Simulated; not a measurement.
# Mg2In4S8, r2SCAN: a self-consistent calculation at fixed positions

Program: an electronic-structure code (development build), plane waves with its own PAW datasets. The cell is a slab in vacuum. It was generated, and needn't be a real material.

## Input

Lengths are in Å, energies in eV and positions fractional. Keys for the starting density, mixing and convergence are left out.

```yaml
crystal:
  lattice:
    - [7.389344, 0.0, 0.0]
    - [3.645423, 6.47624, 0.0]
    - [0.0, 0.0, 22.29386719]
  atoms:
    - { symbol: Mg, position: [0.232406, 0.228362, 0.54881421] }
    - { symbol: Mg, position: [0.55834, 0.558854, 0.61872923] }
    - { symbol: In, position: [0.720921, 0.729042, 0.44800223] }
    - { symbol: In, position: [0.907078, 0.887187, 0.5806312] }
    - { symbol: In, position: [0.737429, 0.22611, 0.44424917] }
    - { symbol: In, position: [0.234868, 0.722902, 0.44949106] }
    - { symbol: S, position: [0.400455, 0.408987, 0.38127077] }
    - { symbol: S, position: [0.89252, 0.885974, 0.38763858] }
    - { symbol: S, position: [0.409778, 0.869325, 0.38340899] }
    - { symbol: S, position: [0.593824, 0.037667, 0.51458287] }
    - { symbol: S, position: [0.563644, 0.560382, 0.50695831] }
    - { symbol: S, position: [0.053455, 0.043795, 0.51358366] }
    - { symbol: S, position: [0.876475, 0.402168, 0.38204618] }
    - { symbol: S, position: [0.045359, 0.590451, 0.51155081] }
kpoints:
  mp_grid: { grid: [3, 3, 1], shift: [0.0, 0.0, 0.0] }
magnetization:
  spin_polarized: false
scf:
  occupations: { method: cold, width: 0.0764 }
  lower_state_search: "off"
hamiltonian:
  pseudopotentials: { kind: paw }
  xc: r2scan
efield:
  axis: 3
  dipole_correction: true
  amplitude: 0.073
basis:
  ecutwfc: 500
```

## Result

- Free energy: -33548.8717 eV per cell, -2396.3480 eV per atom (its zero depends on the PAW datasets)
- Energy extrapolated to zero smearing: -33548.8810 eV per cell
- Valence electrons: 120
- k-points at the start of the run: 5
- Spin: not polarised

Electrons near each atom are the smooth valence density's integral over a sphere (radii in Å: Mg 1.40, In 1.40, S 1.32). The spheres may overlap, only waves up to 11 Å⁻¹ are summed, and the values aren't ionic charges.

| Atom | Electrons |
|---|---|
| Mg 1 | 8.86 |
| Mg 2 | 8.66 |
| In 3 | 11.65 |
| In 4 | 11.50 |
| In 5 | 11.53 |
| In 6 | 11.60 |
| S 7 | 5.08 |
| S 8 | 5.32 |
| S 9 | 5.14 |
| S 10 | 5.46 |
| S 11 | 5.50 |
| S 12 | 5.49 |
| S 13 | 5.13 |
| S 14 | 5.50 |

Long-wave Fourier components of the smooth valence density, as its integral over the cell times exp(-iG·r), in electrons:

| h k l | d, Å | Re | Im |
|---|---|---|---|
| 0 0 1 | 22.294 | -105 | -10.9 |
| 0 0 2 | 11.147 | 69.0 | 16.6 |
| 0 0 3 | 7.431 | -27.8 | -15.6 |
| 0 1 0 | 6.476 | -0.46 | 16.4 |
| 1 0 0 | 6.439 | 0.23 | 14.4 |
| 1 1 0 | 6.397 | 14.1 | 5.60 |
| 0 1 1 | 6.219 | -0.26 | -13.4 |
| 0 1 -1 | 6.219 | -1.76 | -14.7 |
| 1 0 1 | 6.186 | 0.26 | -11.4 |
| 1 0 -1 | 6.186 | -3.30 | -12.8 |
| 1 1 1 | 6.149 | -11.7 | -6.66 |
| 1 1 -1 | 6.149 | -10.9 | -4.92 |
| 0 1 2 | 5.600 | 1.43 | 5.84 |
| 0 1 -2 | 5.600 | 6.93 | 10.4 |

This state isn't known to be the ground state.
